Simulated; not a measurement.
# CsHgF3, PBE: a self-consistent calculation at fixed positions

Program: an electronic-structure code (development build), plane waves with its own PAW datasets. The cell matches entry 1527533 of the Crystallography Open Database, at 1.041 times its volume per atom.

## Input

Lengths are in Å, energies in eV and positions fractional. Keys for the starting density, mixing and convergence are left out.

```yaml
crystal:
  lattice:
    - [4.632148, 0.0, 0.0]
    - [0.0, 4.632148, 0.0]
    - [0.0, 0.0, 4.632148]
  atoms:
    - { symbol: Cs, position: [0.0, 0.0, 0.0] }
    - { symbol: Hg, position: [0.5, 0.5, 0.5] }
    - { symbol: F, position: [0.0, 0.5, 0.5] }
    - { symbol: F, position: [0.5, 0.0, 0.5] }
    - { symbol: F, position: [0.5, 0.5, 0.0] }
kpoints:
  mp_grid: { grid: [4, 4, 4], shift: [0.5, 0.5, 0.5] }
magnetization:
  spin_polarized: false
scf:
  occupations: { method: fermi_dirac }
  lower_state_search: "off"
hamiltonian:
  pseudopotentials: { kind: paw }
  xc: pbe
basis:
  ecutwfc: 420
```

## Result

- Free energy: -21910.8978 eV per cell, -4382.1796 eV per atom (its zero depends on the PAW datasets)
- Energy extrapolated to zero smearing: -21910.8977 eV per cell
- Valence electrons: 50
- k-points at the start of the run: 4
- Spin: not polarised

Electrons near each atom are the smooth valence density's integral over a sphere (radii in Å: Cs 1.40, Hg 1.40, F 0.96). The spheres may overlap, only waves up to 11 Å⁻¹ are summed, and the values aren't ionic charges.

| Atom | Electrons |
|---|---|
| Cs 1 | 6.68 |
| Hg 2 | 18.36 |
| F 3 | 6.65 |
| F 4 | 6.65 |
| F 5 | 6.65 |

Long-wave Fourier components of the smooth valence density, as its integral over the cell times exp(-iG·r), in electrons:

| h k l | d, Å | Re | Im |
|---|---|---|---|
| 0 0 1 | 4.632 | -17.0 | 0.00 |
| 0 1 0 | 4.632 | -17.0 | 0.00 |
| 1 0 0 | 4.632 | -17.0 | 0.00 |
| 0 1 1 | 3.275 | 11.1 | 0.00 |
| 0 1 -1 | 3.275 | 11.1 | 0.00 |
| 1 0 1 | 3.275 | 11.1 | 0.00 |
| 1 0 -1 | 3.275 | 11.1 | 0.00 |
| 1 1 0 | 3.275 | 11.1 | 0.00 |
| 1 -1 0 | 3.275 | 11.1 | 0.00 |
| 1 1 1 | 2.674 | 6.39 | 0.00 |
| 1 1 -1 | 2.674 | 6.39 | 0.00 |
| 1 -1 1 | 2.674 | 6.39 | 0.00 |
| 1 -1 -1 | 2.674 | 6.39 | 0.00 |
| 0 0 2 | 2.316 | 24.9 | 0.00 |

This state isn't known to be the ground state.
